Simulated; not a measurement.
# Se4Au2Ga3Mg3As3, r2SCAN: a self-consistent calculation at fixed positions

Program: an electronic-structure code (development build), plane waves with its own PAW datasets. The cell is a stack of two films. It was generated, and needn't be a real material.

## Input

Lengths are in Å, energies in eV and positions fractional. Keys for the starting density, mixing and convergence are left out.

```yaml
crystal:
  lattice:
    - [4.007479, -0.006425, 0.005992]
    - [-0.011814, 7.502735, -0.052843]
    - [0.015632, -0.074972, 10.644458]
  atoms:
    - { symbol: Se, position: [0.910769, 0.31698, 0.103216] }
    - { symbol: Se, position: [0.403872, 0.282558, 0.281477] }
    - { symbol: Se, position: [0.953952, 0.917135, 0.297404] }
    - { symbol: Se, position: [0.467627, 0.670625, 0.092375] }
    - { symbol: Au, position: [0.904721, 0.541647, 0.267595] }
    - { symbol: Au, position: [0.456745, 0.064026, 0.092067] }
    - { symbol: Ga, position: [0.997083, 0.670496, 0.563999] }
    - { symbol: Ga, position: [0.98786, 0.730564, 0.93831] }
    - { symbol: Mg, position: [0.909153, 0.060989, 0.874511] }
    - { symbol: Mg, position: [0.040165, 0.44082, 0.753234] }
    - { symbol: Mg, position: [0.959853, 0.076368, 0.607579] }
    - { symbol: Ga, position: [0.507353, 0.17551, 0.756695] }
    - { symbol: As, position: [0.456958, 0.376229, 0.483032] }
    - { symbol: As, position: [0.405964, 0.752198, 0.764977] }
    - { symbol: As, position: [0.441092, 0.87962, 0.435944] }
kpoints:
  mp_grid: { grid: [5, 3, 2], shift: [0.5, 0.0, 0.0] }
magnetization:
  spin_polarized: false
scf:
  occupations: { method: methfessel_paxton, width: 0.1052 }
  lower_state_search: "off"
hamiltonian:
  pseudopotentials: { kind: paw }
  xc: r2scan
basis:
  ecutwfc: 500
```

## Result

- Free energy: -79977.9873 eV per cell, -5331.8658 eV per atom (its zero depends on the PAW datasets)
- Energy extrapolated to zero smearing: -79977.9851 eV per cell
- Valence electrons: 216
- k-points at the start of the run: 16
- Spin: not polarised

Electrons near each atom are the smooth valence density's integral over a sphere (radii in Å: Se 1.40, Au 1.40, Ga 1.40, Mg 1.40, As 1.40). The spheres may overlap, only waves up to 11 Å⁻¹ are summed, and the values aren't ionic charges.

| Atom | Electrons |
|---|---|
| Se 1 | 15.05 |
| Se 2 | 15.15 |
| Se 3 | 14.93 |
| Se 4 | 14.92 |
| Au 5 | 17.83 |
| Au 6 | 17.80 |
| Ga 7 | 11.79 |
| Ga 8 | 11.94 |
| Mg 9 | 9.11 |
| Mg 10 | 8.87 |
| Mg 11 | 8.86 |
| Ga 12 | 12.16 |
| As 13 | 13.96 |
| As 14 | 13.96 |
| As 15 | 13.95 |

Long-wave Fourier components of the smooth valence density, as its integral over the cell times exp(-iG·r), in electrons:

| h k l | d, Å | Re | Im |
|---|---|---|---|
| 0 0 1 | 10.644 | 4.71 | -23.9 |
| 0 1 0 | 7.502 | 2.64 | 4.44 |
| 0 1 -1 | 6.173 | 13.1 | -9.81 |
| 0 1 1 | 6.092 | -2.41 | 6.96 |
| 0 0 2 | 5.322 | -17.5 | -8.49 |
| 0 1 -2 | 4.370 | 18.6 | 4.43 |
| 0 1 2 | 4.312 | -6.73 | 21.3 |
| 1 0 0 | 4.008 | -1.89 | -3.41 |
| 1 0 1 | 3.754 | 8.74 | 12.9 |
| 0 2 0 | 3.751 | -14.6 | -5.12 |
| 1 0 -1 | 3.747 | -3.48 | 2.57 |
| 0 2 -1 | 3.554 | -32.7 | -13.4 |
| 0 0 3 | 3.548 | -9.09 | -17.7 |
| 1 -1 0 | 3.539 | -18.2 | -14.8 |

This state isn't known to be the ground state.
